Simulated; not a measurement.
# Sc5B10, a composed functional: a self-consistent calculation at fixed positions

Program: an electronic-structure code (development build), plane waves with its own PAW datasets. The cell is a slab in vacuum. It was generated, and needn't be a real material.

## Input

Lengths are in Å, energies in eV and positions fractional. Keys for the starting density, mixing and convergence are left out.

```yaml
crystal:
  lattice:
    - [3.616706, 0.0, 0.0]
    - [-0.027064, -3.248349, 0.0]
    - [0.0, 0.0, 21.318751]
  atoms:
    - { symbol: Sc, position: [0.991712, 0.067766, 0.020031] }
    - { symbol: Sc, position: [0.967746, 0.647142, 0.15671] }
    - { symbol: Sc, position: [0.954377, 0.136527, 0.290692] }
    - { symbol: Sc, position: [0.976781, 0.652944, 0.425649] }
    - { symbol: Sc, position: [0.950906, 0.160419, 0.553336] }
    - { symbol: B, position: [0.505749, 0.631075, 0.06958] }
    - { symbol: B, position: [0.501626, 0.130029, 0.202205] }
    - { symbol: B, position: [0.477051, 0.650135, 0.332211] }
    - { symbol: B, position: [0.44466, 0.123276, 0.47021] }
    - { symbol: B, position: [0.433735, 0.658351, 0.600165] }
    - { symbol: B, position: [0.49908, 0.073966, 0.113647] }
    - { symbol: B, position: [0.481745, 0.657381, 0.247166] }
    - { symbol: B, position: [0.481705, 0.158563, 0.376081] }
    - { symbol: B, position: [0.483893, 0.656958, 0.515591] }
    - { symbol: B, position: [0.429071, 0.169012, 0.640381] }
kpoints:
  mp_grid: { grid: [5, 6, 1], shift: [0.0, 0.5, 0.0] }
magnetization:
  spin_polarized: false
scf:
  occupations: { method: fermi_dirac, width: 0.0235 }
  lower_state_search: "off"
hamiltonian:
  pseudopotentials: { kind: paw }
  xc:
    exchange: { pbe: { weight: 1.0, kappa: 1.218, mu: 0.1365 } }
    correlation: pbe
basis:
  ecutwfc: 420
```

## Result

- Free energy: -12101.3107 eV per cell, -806.7540 eV per atom (its zero depends on the PAW datasets)
- Energy extrapolated to zero smearing: -12101.3033 eV per cell
- Valence electrons: 85
- k-points at the start of the run: 15
- Spin: not polarised

Electrons near each atom are the smooth valence density's integral over a sphere (radii in Å: Sc 1.40, B 1.15). The spheres may overlap, only waves up to 11 Å⁻¹ are summed, and the values aren't ionic charges.

| Atom | Electrons |
|---|---|
| Sc 1 | 9.45 |
| Sc 2 | 9.75 |
| Sc 3 | 9.77 |
| Sc 4 | 9.69 |
| Sc 5 | 9.76 |
| B 6 | 2.82 |
| B 7 | 2.94 |
| B 8 | 3.00 |
| B 9 | 2.91 |
| B 10 | 2.94 |
| B 11 | 2.97 |
| B 12 | 2.99 |
| B 13 | 2.88 |
| B 14 | 3.00 |
| B 15 | 2.50 |

Long-wave Fourier components of the smooth valence density, as its integral over the cell times exp(-iG·r), in electrons:

| h k l | d, Å | Re | Im |
|---|---|---|---|
| 0 0 1 | 21.319 | -13.8 | -32.1 |
| 0 0 2 | 10.659 | 12.6 | -11.7 |
| 0 0 3 | 7.106 | -0.78 | 0.83 |
| 0 0 4 | 5.330 | 2.51 | -8.33 |
| 0 0 5 | 4.264 | 6.07 | 0.31 |
| 1 0 0 | 3.617 | 18.5 | 4.49 |
| 1 0 1 | 3.566 | 3.77 | -8.74 |
| 1 0 -1 | 3.566 | -2.98 | 8.23 |
| 0 0 6 | 3.553 | 1.67 | 0.80 |
| 1 0 2 | 3.425 | 6.95 | -0.20 |
| 1 0 -2 | 3.425 | 6.40 | -0.11 |
| 0 1 0 | 3.248 | 6.62 | -1.58 |
| 1 0 3 | 3.223 | -1.16 | -2.10 |
| 1 0 -3 | 3.223 | 0.78 | -0.70 |

This state isn't known to be the ground state.
